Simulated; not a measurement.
# B2Ru2Er, PBE: a self-consistent calculation at fixed positions

Program: an electronic-structure code (development build), plane waves with its own PAW datasets. The cell is a known structure type with other elements put in, then strained and with its atoms displaced. It was generated, and needn't be a real material.

## Input

Lengths are in Å, energies in eV and positions fractional. Keys for the starting density, mixing and convergence are left out.

```yaml
crystal:
  lattice:
    - [0.034991, 3.781671, 0.032217]
    - [3.761795, 0.034991, 0.020081]
    - [1.87392, 1.869068, -4.602925]
  atoms:
    - { symbol: B, position: [0.365482, 0.342115, 0.252717] }
    - { symbol: B, position: [0.619371, 0.595697, 0.754794] }
    - { symbol: Ru, position: [0.721044, 0.22976, 0.500932], spin: 2.0 }
    - { symbol: Ru, position: [0.222765, 0.743741, 0.494548], spin: 2.0 }
    - { symbol: Er, position: [0.983459, 0.987808, 0.042439], spin: 3.0 }
kpoints:
  mp_grid: { grid: [5, 5, 4], shift: [0.5, 0.5, 0.0] }
magnetization:
  spin_polarized: true
scf:
  occupations: { method: gaussian, width: 0.1214 }
hamiltonian:
  pseudopotentials: { kind: paw }
  xc: pbe
basis:
  ecutwfc: 420
```

## Result

- Free energy: -24157.8501 eV per cell, -4831.5700 eV per atom (its zero depends on the PAW datasets)
- Energy extrapolated to zero smearing: -24157.8324 eV per cell
- Valence electrons: 60
- k-points at the start of the run: 51
- Spin: collinear
- Total spin moment of the cell: about 2.9 μB

Electrons near each atom are the smooth valence density's integral over a sphere (radii in Å: B 1.15, Ru 1.40, Er 1.40). The spheres may overlap, only waves up to 11 Å⁻¹ are summed, and the values aren't ionic charges. The spin moments are the program's own, from other spheres that don't overlap.

| Atom | Electrons | Spin moment, μB |
|---|---|---|
| B 1 | 2.98 | 0.00 |
| B 2 | 2.85 | 0.00 |
| Ru 3 | 15.62 | 0.07 |
| Ru 4 | 15.63 | 0.07 |
| Er 5 | 20.08 | 2.70 |

Long-wave Fourier components of the smooth valence density, as its integral over the cell times exp(-iG·r), in electrons:

| h k l | d, Å | Re | Im |
|---|---|---|---|
| 0 0 1 | 4.628 | -8.27 | -5.14 |
| 1 0 0 | 3.521 | 13.3 | 1.51 |
| 0 1 0 | 3.497 | 14.4 | 0.82 |
| 1 0 1 | 3.480 | 12.8 | -2.69 |
| 0 1 1 | 3.472 | 12.6 | -3.47 |
| 1 1 1 | 2.691 | -1.12 | -5.37 |
| 1 -1 0 | 2.642 | -1.56 | -1.60 |
| 1 0 -1 | 2.410 | 13.1 | 4.57 |
| 0 1 -1 | 2.398 | 11.7 | 4.30 |
| 0 1 2 | 2.373 | 12.1 | -5.11 |
| 1 0 2 | 2.371 | 12.6 | -4.89 |
| 1 1 0 | 2.346 | 25.8 | 5.89 |
| 0 0 2 | 2.314 | 22.8 | -5.47 |
| 1 1 2 | 2.307 | 24.7 | 0.04 |

This state isn't known to be the ground state. An open f shell has many self-consistent states, and a run often ends in a higher one.
